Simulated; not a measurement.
# Sn2Zr2F11, PBE: a self-consistent calculation at fixed positions

Program: an electronic-structure code (development build), plane waves with its own PAW datasets. The cell is a crystal's, with a point defect. It was generated, and needn't be a real material.

## Input

Lengths are in Å, energies in eV and positions fractional. Keys for the starting density, mixing and convergence are left out.

```yaml
crystal:
  lattice:
    - [6.692581, 0.018395, -0.043783]
    - [0.014607, 5.266984, -0.014414]
    - [-2.948146, -0.025492, 6.339035]
  atoms:
    - { symbol: Sn, position: [0.723147, 0.989349, 0.24591] }
    - { symbol: Sn, position: [0.220586, 0.981353, 0.738943] }
    - { symbol: Zr, position: [0.773064, 0.486027, 0.754488] }
    - { symbol: Zr, position: [0.262537, 0.528632, 0.260502] }
    - { symbol: F, position: [0.677066, 0.24144, 0.887627] }
    - { symbol: F, position: [0.812997, 0.208289, 0.58219] }
    - { symbol: F, position: [0.302924, 0.771811, 0.070175] }
    - { symbol: F, position: [0.174194, 0.786897, 0.412102] }
    - { symbol: F, position: [0.903412, 0.696057, 0.004209] }
    - { symbol: F, position: [0.585742, 0.68831, 0.45486] }
    - { symbol: F, position: [0.435712, 0.311583, 0.540551] }
    - { symbol: F, position: [0.514148, 0.70777, 0.8099] }
    - { symbol: F, position: [0.990536, 0.708673, 0.704575] }
    - { symbol: F, position: [0.434533, 0.281307, 0.172432] }
    - { symbol: F, position: [0.005521, 0.340447, 0.302968] }
kpoints:
  mp_grid: { grid: [3, 4, 3], shift: [0.5, 0.5, 0.5] }
magnetization:
  spin_polarized: false
scf:
  occupations: { method: fermi_dirac }
  lower_state_search: "off"
hamiltonian:
  pseudopotentials: { kind: paw }
  xc: pbe
basis:
  ecutwfc: 420
```

## Result

- Free energy: -29321.0196 eV per cell, -1954.7346 eV per atom (its zero depends on the PAW datasets)
- Energy extrapolated to zero smearing: -29320.9431 eV per cell
- Valence electrons: 129
- k-points at the start of the run: 18
- Spin: not polarised

Electrons near each atom are the smooth valence density's integral over a sphere (radii in Å: Sn 1.40, Zr 1.40, F 0.96). The spheres may overlap, only waves up to 11 Å⁻¹ are summed, and the values aren't ionic charges.

| Atom | Electrons |
|---|---|
| Sn 1 | 11.81 |
| Sn 2 | 12.03 |
| Zr 3 | 10.71 |
| Zr 4 | 10.44 |
| F 5 | 6.78 |
| F 6 | 6.75 |
| F 7 | 6.76 |
| F 8 | 6.76 |
| F 9 | 6.78 |
| F 10 | 6.74 |
| F 11 | 6.73 |
| F 12 | 6.69 |
| F 13 | 6.80 |
| F 14 | 6.74 |
| F 15 | 6.69 |

Long-wave Fourier components of the smooth valence density, as its integral over the cell times exp(-iG·r), in electrons:

| h k l | d, Å | Re | Im |
|---|---|---|---|
| 0 0 1 | 6.319 | -5.93 | 1.42 |
| 1 0 0 | 6.050 | -4.53 | 2.49 |
| 1 0 -1 | 5.774 | 8.60 | -1.37 |
| 0 1 0 | 5.267 | -6.38 | 9.55 |
| 0 1 -1 | 4.057 | 5.06 | 4.95 |
| 0 1 1 | 4.035 | -2.92 | 7.08 |
| 1 1 0 | 3.978 | 13.2 | 5.11 |
| 1 -1 0 | 3.967 | -11.6 | -7.83 |
| 1 1 -1 | 3.906 | -32.8 | -4.29 |
| 1 -1 -1 | 3.877 | -39.6 | -5.93 |
| 1 0 1 | 3.658 | -10.1 | 4.88 |
| 1 0 -2 | 3.476 | -1.29 | 2.49 |
| 2 0 -1 | 3.341 | -4.66 | 6.33 |
| 0 0 2 | 3.160 | -20.1 | 0.65 |

This state isn't known to be the ground state.
